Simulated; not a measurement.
# La2Si3Bi2, a composed functional: a self-consistent calculation at fixed positions

Program: an electronic-structure code (development build), plane waves with its own PAW datasets. The cell is a crystal's, with a point defect. It was generated, and needn't be a real material.

## Input

Lengths are in Å, energies in eV and positions fractional. Keys for the starting density, mixing and convergence are left out.

```yaml
crystal:
  lattice:
    - [2.215782, 3.847181, -0.008315]
    - [-2.254182, 3.86935, 0.000696]
    - [-0.024559, -0.01199, 12.144592]
  atoms:
    - { symbol: La, position: [0.012049, 0.012235, 0.193617] }
    - { symbol: La, position: [0.017866, 0.982684, 0.82474] }
    - { symbol: Si, position: [0.351531, 0.310734, 0.991906] }
    - { symbol: Si, position: [0.679112, 0.669249, 0.002058] }
    - { symbol: Si, position: [0.327527, 0.338331, 0.361327] }
    - { symbol: Bi, position: [0.339398, 0.328058, 0.582668] }
    - { symbol: Bi, position: [0.660061, 0.63458, 0.418698] }
kpoints:
  mp_grid: { grid: [5, 5, 2], shift: [0.0, 0.0, 0.5] }
magnetization:
  spin_polarized: false
scf:
  occupations: { method: fermi_dirac }
  lower_state_search: "off"
hamiltonian:
  pseudopotentials: { kind: paw }
  xc:
    exchange: { pbe: { weight: 1.0, kappa: 0.812, mu: 0.2115 } }
    correlation: { pbe: { weight: 1.0, beta: 0.079 } }
basis:
  ecutwfc: 420
```

## Result

- Free energy: -39125.4324 eV per cell, -5589.3475 eV per atom (its zero depends on the PAW datasets)
- Energy extrapolated to zero smearing: -39125.3321 eV per cell
- Valence electrons: 64
- k-points at the start of the run: 25
- Spin: not polarised

Electrons near each atom are the smooth valence density's integral over a sphere (radii in Å: La 1.40, Si 1.40, Bi 1.40). The spheres may overlap, only waves up to 11 Å⁻¹ are summed, and the values aren't ionic charges.

| Atom | Electrons |
|---|---|
| La 1 | 8.13 |
| La 2 | 8.12 |
| Si 3 | 3.16 |
| Si 4 | 3.16 |
| Si 5 | 3.42 |
| Bi 6 | 12.84 |
| Bi 7 | 12.98 |

Long-wave Fourier components of the smooth valence density, as its integral over the cell times exp(-iG·r), in electrons:

| h k l | d, Å | Re | Im |
|---|---|---|---|
| 0 0 1 | 12.145 | -11.7 | -3.07 |
| 0 0 2 | 6.072 | 7.24 | 4.23 |
| 0 0 3 | 4.048 | -5.97 | 1.42 |
| 0 1 0 | 3.885 | -2.54 | -2.86 |
| 1 1 0 | 3.858 | 0.56 | -0.09 |
| 1 0 0 | 3.851 | -2.12 | -2.55 |
| 0 1 1 | 3.703 | 18.6 | 3.28 |
| 0 1 -1 | 3.697 | 7.11 | 0.78 |
| 1 1 -1 | 3.679 | 17.6 | 0.26 |
| 1 0 -1 | 3.676 | 4.86 | 0.46 |
| 1 1 1 | 3.675 | 1.01 | -1.02 |
| 1 0 1 | 3.666 | 18.8 | 0.95 |
| 0 1 2 | 3.276 | -23.4 | -1.74 |
| 0 1 -2 | 3.268 | -0.70 | 1.06 |

This state isn't known to be the ground state.
